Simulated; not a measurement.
# Se2Na2Mn2, HSE06: a self-consistent calculation at fixed positions

Program: an electronic-structure code (development build), plane waves with its own PAW datasets. The cell is a known structure type with other elements put in, at an estimated volume. It was generated, and needn't be a real material.

## Input

Lengths are in Å, energies in eV and positions fractional. Keys for the starting density, mixing and convergence are left out.

```yaml
crystal:
  lattice:
    - [4.099324, 0.0, 0.0]
    - [0.0, 4.099324, 0.0]
    - [0.0, 0.0, 6.818875]
  atoms:
    - { symbol: Se, position: [0.25, 0.25, 0.723], spin: 0.0 }
    - { symbol: Se, position: [0.75, 0.75, 0.277], spin: 0.0 }
    - { symbol: Na, position: [0.25, 0.25, 0.151], spin: 0.0 }
    - { symbol: Na, position: [0.75, 0.75, 0.849], spin: 0.0 }
    - { symbol: Mn, position: [0.75, 0.25, 0.5], spin: 3.15 }
    - { symbol: Mn, position: [0.25, 0.75, 0.5], spin: -3.15 }
  symmetry: { detect: false, time_reversal: true }
kpoints:
  mp_grid: { grid: [3, 3, 2], shift: [0, 0, 0] }
magnetization:
  spin_polarized: true
scf:
  occupations: { method: fermi_dirac }
hamiltonian:
  pseudopotentials: { kind: paw }
  xc: hse06
basis:
  ecutwfc: 420
```

## Result

The hybrid ran on the mesh above. Its free energy and density were then corrected to a 5×5×3 mesh, by adding the change that a PBE run showed between the two meshes.

- Free energy: -21713.9406 eV per cell, -3618.9901 eV per atom (its zero depends on the PAW datasets)
- Valence electrons: 80
- k-points at the start of the run: 10
- Spin: collinear
- Total spin moment of the cell: about -8.1 μB

Electrons near each atom are the smooth valence density's integral over a sphere (radii in Å: Se 1.40, Na 1.40, Mn 1.40). The spheres may overlap, only waves up to 11 Å⁻¹ are summed, and the values aren't ionic charges. The spin moments are the program's own, from other spheres that don't overlap.

| Atom | Electrons | Spin moment, μB |
|---|---|---|
| Se 1 | 15.25 | -0.05 |
| Se 2 | 15.25 | -0.05 |
| Na 3 | 8.36 | 0.04 |
| Na 4 | 8.36 | 0.04 |
| Mn 5 | 14.32 | -3.92 |
| Mn 6 | 14.32 | -3.92 |

Long-wave Fourier components of the smooth valence density, as its integral over the cell times exp(-iG·r), in electrons:

| h k l | d, Å | Re | Im |
|---|---|---|---|
| 0 0 1 | 6.819 | -23.0 | 0.00 |
| 0 1 1 | 3.513 | 12.1 | 0.00 |
| 0 1 -1 | 3.513 | -12.1 | 0.00 |
| 1 0 1 | 3.513 | 12.1 | 0.00 |
| 1 0 -1 | 3.513 | -12.1 | 0.00 |
| 0 0 2 | 3.409 | -4.52 | 0.00 |
| 1 1 0 | 2.899 | -14.2 | 0.00 |
| 1 -1 0 | 2.899 | 14.2 | 0.00 |
| 1 1 1 | 2.668 | -23.3 | 0.00 |
| 1 1 -1 | 2.668 | -23.3 | 0.00 |
| 1 -1 1 | 2.668 | 23.3 | 0.00 |
| 1 -1 -1 | 2.668 | 23.3 | 0.00 |
| 0 1 2 | 2.621 | -18.3 | 0.00 |
| 0 1 -2 | 2.621 | 18.3 | 0.00 |

This state isn't known to be the ground state.
